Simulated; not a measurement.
# Mn2F2Zn2Sb2, PBEsol +U: a self-consistent calculation at fixed positions

Program: an electronic-structure code (development build), plane waves with its own PAW datasets. The cell is a known structure type with other elements put in, then strained and with its atoms displaced. It was generated, and needn't be a real material.

## Input

Lengths are in Å, energies in eV and positions fractional. Keys for the starting density, mixing and convergence are left out.

```yaml
crystal:
  lattice:
    - [3.842275, 0.01193, -0.00215]
    - [0.01193, 3.849199, -0.005604]
    - [-0.004737, -0.012346, 8.499227]
  atoms:
    - { symbol: Mn, position: [0.783852, 0.767453, 0.346191] }
    - { symbol: Mn, position: [0.242789, 0.259745, 0.659815] }
    - { symbol: F, position: [0.258793, 0.721568, 0.49944] }
    - { symbol: F, position: [0.753612, 0.260793, 0.499371] }
    - { symbol: Zn, position: [0.254945, 0.745535, 0.990813] }
    - { symbol: Zn, position: [0.734868, 0.246306, 0.982434] }
    - { symbol: Sb, position: [0.235271, 0.282756, 0.158681] }
    - { symbol: Sb, position: [0.712735, 0.77044, 0.837947] }
kpoints:
  mp_grid: { grid: [5, 5, 2], shift: [0.5, 0.0, 0.5] }
magnetization:
  spin_polarized: false
scf:
  occupations: { method: gaussian, width: 0.2263 }
  lower_state_search: "off"
hamiltonian:
  pseudopotentials: { kind: paw }
  xc: pbesol
  hubbard: { projectors: atomic, sites: [{ species: Mn, l: d, u_eff: 2.93 }] }
basis:
  ecutwfc: 420
```

## Result

- Free energy: -28700.7059 eV per cell, -3587.5882 eV per atom (its zero depends on the PAW datasets)
- Energy extrapolated to zero smearing: -28700.6354 eV per cell
- Valence electrons: 98
- k-points at the start of the run: 25
- Spin: not polarised

Electrons near each atom are the smooth valence density's integral over a sphere (radii in Å: Mn 1.40, F 0.96, Zn 1.40, Sb 1.40). The spheres may overlap, only waves up to 11 Å⁻¹ are summed, and the values aren't ionic charges.

| Atom | Electrons |
|---|---|
| Mn 1 | 13.86 |
| Mn 2 | 13.83 |
| F 3 | 6.63 |
| F 4 | 6.63 |
| Zn 5 | 12.27 |
| Zn 6 | 12.24 |
| Sb 7 | 13.52 |
| Sb 8 | 13.75 |

Eigenvalues of the Hubbard occupation matrices (for one spin):

- Mn 1 3d: 0.10 0.12 0.85 0.93 0.96
- Mn 2 3d: 0.10 0.11 0.85 0.94 0.96

Long-wave Fourier components of the smooth valence density, as its integral over the cell times exp(-iG·r), in electrons:

| h k l | d, Å | Re | Im |
|---|---|---|---|
| 0 0 1 | 8.499 | 8.09 | 2.30 |
| 0 0 2 | 4.250 | 12.6 | 3.53 |
| 0 1 0 | 3.849 | -1.78 | 0.01 |
| 1 0 0 | 3.842 | 0.15 | -0.53 |
| 0 1 -1 | 3.510 | -1.84 | -1.54 |
| 1 0 -1 | 3.502 | -4.74 | 3.84 |
| 0 1 1 | 3.502 | 3.11 | 0.92 |
| 1 0 1 | 3.500 | -1.89 | -5.02 |
| 0 1 -2 | 2.857 | 31.4 | -3.76 |
| 1 0 -2 | 2.852 | 32.6 | 1.47 |
| 0 1 2 | 2.849 | -33.9 | 4.58 |
| 1 0 2 | 2.849 | -35.8 | -0.75 |
| 0 0 3 | 2.833 | 8.03 | 2.30 |
| 1 1 0 | 2.728 | -9.19 | 4.48 |

This state isn't known to be the ground state.
